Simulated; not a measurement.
# B2Pt6Na2, PBEsol: a self-consistent calculation at fixed positions

Program: an electronic-structure code (development build), plane waves with its own PAW datasets. The cell matches entry 1511249 of the Crystallography Open Database, at 1.026 times its volume per atom.

## Input

Lengths are in Å, energies in eV and positions fractional. Keys for the starting density, mixing and convergence are left out.

```yaml
crystal:
  lattice:
    - [5.59471323, 0.0, 0.0]
    - [-2.79735661, 4.84516084, 0.0]
    - [0.0, 0.0, 5.55134336]
  atoms:
    - { symbol: B, position: [0.3333, 0.6667, 0.5] }
    - { symbol: B, position: [0.6666, 0.3333, 0.5] }
    - { symbol: Pt, position: [0.5, 0.0, 0.2422] }
    - { symbol: Pt, position: [0.5, 0.5, 0.2422] }
    - { symbol: Pt, position: [0.0, 0.5, 0.2422] }
    - { symbol: Pt, position: [0.0, 0.5, 0.7578] }
    - { symbol: Pt, position: [0.5, 0.5, 0.7578] }
    - { symbol: Pt, position: [0.5, 0.0, 0.7578] }
    - { symbol: Na, position: [0.0, 0.0, 0.0] }
    - { symbol: Na, position: [0.0, 0.0, 0.5] }
kpoints:
  mp_grid: { grid: [4, 4, 3], shift: [0.0, 0.0, 0.0] }
magnetization:
  spin_polarized: false
scf:
  occupations: { method: fermi_dirac }
  lower_state_search: "off"
hamiltonian:
  pseudopotentials: { kind: paw }
  xc: pbesol
basis:
  ecutwfc: 420
```

## Result

- Free energy: -77564.4238 eV per cell, -7756.4424 eV per atom (its zero depends on the PAW datasets)
- Energy extrapolated to zero smearing: -77564.3927 eV per cell
- Valence electrons: 132
- k-points at the start of the run: 14
- Spin: not polarised

Electrons near each atom are the smooth valence density's integral over a sphere (radii in Å: B 1.15, Pt 1.40, Na 1.40). The spheres may overlap, only waves up to 11 Å⁻¹ are summed, and the values aren't ionic charges.

| Atom | Electrons |
|---|---|
| B 1 | 3.29 |
| B 2 | 3.29 |
| Pt 3 | 17.14 |
| Pt 4 | 17.14 |
| Pt 5 | 17.14 |
| Pt 6 | 17.14 |
| Pt 7 | 17.14 |
| Pt 8 | 17.14 |
| Na 9 | 8.43 |
| Na 10 | 8.38 |

Long-wave Fourier components of the smooth valence density, as its integral over the cell times exp(-iG·r), in electrons:

| h k l | d, Å | Re | Im |
|---|---|---|---|
| 0 0 1 | 5.551 | -0.15 | 0.00 |
| 1 0 0 | 4.845 | -15.9 | 0.00 |
| 1 -1 0 | 4.845 | -15.9 | 0.00 |
| 0 1 0 | 4.845 | -15.9 | 0.00 |
| 1 0 1 | 3.650 | 0.53 | 0.00 |
| 1 0 -1 | 3.650 | 0.53 | 0.00 |
| 1 -1 1 | 3.650 | 0.53 | 0.00 |
| 1 -1 -1 | 3.650 | 0.53 | 0.00 |
| 0 1 1 | 3.650 | 0.53 | 0.00 |
| 0 1 -1 | 3.650 | 0.53 | 0.00 |
| 2 -1 0 | 2.797 | -5.22 | 0.00 |
| 1 1 0 | 2.797 | -5.22 | 0.00 |
| 1 -2 0 | 2.797 | -5.22 | 0.00 |
| 0 0 2 | 2.776 | -44.6 | 0.00 |

This state isn't known to be the ground state.
